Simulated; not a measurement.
# Eu2S4Rb2, PBE: a self-consistent calculation at fixed positions

Program: an electronic-structure code (development build), plane waves with its own PAW datasets. The cell is a known structure type with other elements put in, at an estimated volume. It was generated, and needn't be a real material.

## Input

Lengths are in Å, energies in eV and positions fractional. Keys for the starting density, mixing and convergence are left out.

```yaml
crystal:
  lattice:
    - [0.0, 4.80278501, 7.87653695]
    - [-2.07966986, 3.60209153, 0.0]
    - [4.15933971, 2.40139806, -7.87653695]
  atoms:
    - { symbol: Eu, position: [0.0, 0.0, 0.5] }
    - { symbol: Eu, position: [0.5, 0.0, 0.0] }
    - { symbol: S, position: [0.461, 0.539, 0.7695] }
    - { symbol: S, position: [0.961, 0.539, 0.2695] }
    - { symbol: S, position: [0.039, 0.461, 0.7305] }
    - { symbol: S, position: [0.539, 0.461, 0.2305] }
    - { symbol: Rb, position: [0.0, 0.0, 0.0] }
    - { symbol: Rb, position: [0.5, 0.0, 0.5] }
kpoints:
  mp_grid: { grid: [3, 5, 3], shift: [0.5, 0.5, 0.5] }
magnetization:
  spin_polarized: true
scf:
  occupations: { method: fermi_dirac }
hamiltonian:
  pseudopotentials: { kind: paw }
  xc: pbe
basis:
  ecutwfc: 420
```

## Result

- Free energy: -27688.8176 eV per cell, -3461.1022 eV per atom (its zero depends on the PAW datasets)
- Energy extrapolated to zero smearing: -27688.6807 eV per cell
- Valence electrons: 76
- k-points at the start of the run: 23
- Spin: collinear
- Total spin moment of the cell: about 12.0 μB

Electrons near each atom are the smooth valence density's integral over a sphere (radii in Å: Eu 1.40, S 1.32, Rb 1.40). The spheres may overlap, only waves up to 11 Å⁻¹ are summed, and the values aren't ionic charges. The spin moments are the program's own, from other spheres that don't overlap.

| Atom | Electrons | Spin moment, μB |
|---|---|---|
| Eu 1 | 14.70 | 6.32 |
| Eu 2 | 14.70 | 6.32 |
| S 3 | 5.32 | -0.18 |
| S 4 | 5.32 | -0.18 |
| S 5 | 5.32 | -0.18 |
| S 6 | 5.32 | -0.18 |
| Rb 7 | 7.46 | -0.01 |
| Rb 8 | 7.46 | -0.01 |

Long-wave Fourier components of the smooth valence density, as its integral over the cell times exp(-iG·r), in electrons:

| h k l | d, Å | Re | Im |
|---|---|---|---|
| 1 0 -1 | 7.877 | -22.9 | 0.00 |
| 2 0 -2 | 3.938 | 22.9 | 0.00 |
| 1 0 1 | 3.561 | -10.1 | 0.00 |
| 1 1 1 | 3.561 | -10.1 | 0.00 |
| 1 1 -1 | 3.561 | -10.1 | 0.00 |
| 0 0 2 | 3.446 | 18.4 | 0.00 |
| 0 1 0 | 3.446 | 18.4 | 0.00 |
| 2 1 0 | 3.446 | 18.4 | 0.00 |
| 2 0 0 | 3.075 | 38.2 | 0.00 |
| 0 1 2 | 3.075 | 38.2 | 0.00 |
| 2 1 -2 | 3.075 | 38.2 | 0.00 |
| 1 0 -3 | 2.865 | -5.00 | 0.00 |
| 1 -1 -1 | 2.865 | -5.00 | 0.00 |
| 3 1 -1 | 2.865 | -5.00 | 0.00 |

This state isn't known to be the ground state.
